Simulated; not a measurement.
# Pt, PBE: a self-consistent calculation at fixed positions

Program: an electronic-structure code (development build), plane waves with its own PAW datasets. The system is an isolated atom, molecule or cluster in a periodic box.

## Input

Lengths are in Å, energies in eV and positions fractional. Keys for the starting density, mixing and convergence are left out.

```yaml
crystal:
  lattice:
    - [10.291844, 0.0, 0.0]
    - [0.0, 10.127996, 0.0]
    - [0.0, 0.0, 9.669875]
  atoms:
    - { symbol: Pt, position: [0.5, 0.5, 0.5], spin: 2.0 }
kpoints:
  mp_grid: { grid: [1, 1, 1], shift: [0.0, 0.0, 0.0] }
magnetization:
  spin_polarized: true
scf:
  occupations: { method: fermi_dirac }
hamiltonian:
  pseudopotentials: { kind: paw }
  xc: pbe
basis:
  ecutwfc: 420
```

## Result

- Free energy: -12517.6379 eV per cell, -12517.6379 eV per atom (its zero depends on the PAW datasets)
- Energy extrapolated to zero smearing: -12517.5072 eV per cell
- Valence electrons: 18
- k-points at the start of the run: 1
- Spin: collinear
- Total spin moment of the cell: about 2.0 μB

Electrons near each atom are the smooth valence density's integral over a sphere (radii in Å: Pt 1.40). The spheres may overlap, only waves up to 11 Å⁻¹ are summed, and the values aren't ionic charges. The spin moments are the program's own, from other spheres that don't overlap.

| Atom | Electrons | Spin moment, μB |
|---|---|---|
| Pt 1 | 16.45 | 1.99 |

Long-wave Fourier components of the smooth valence density, as its integral over the cell times exp(-iG·r), in electrons:

| h k l | d, Å | Re | Im |
|---|---|---|---|
| 1 0 0 | 10.292 | -17.1 | 0.00 |
| 0 1 0 | 10.128 | -17.1 | 0.00 |
| 0 0 1 | 9.670 | -17.0 | 0.00 |
| 1 1 0 | 7.219 | 16.3 | 0.00 |
| 1 -1 0 | 7.219 | 16.3 | 0.00 |
| 1 0 1 | 7.047 | 16.2 | 0.00 |
| 1 0 -1 | 7.047 | 16.2 | 0.00 |
| 0 1 1 | 6.994 | 16.2 | 0.00 |
| 0 1 -1 | 6.994 | 16.2 | 0.00 |
| 1 1 1 | 5.785 | -15.5 | 0.00 |
| 1 1 -1 | 5.785 | -15.5 | 0.00 |
| 1 -1 1 | 5.785 | -15.5 | 0.00 |
| 1 -1 -1 | 5.785 | -15.5 | 0.00 |
| 2 0 0 | 5.146 | 14.9 | 0.00 |

This state isn't known to be the ground state.
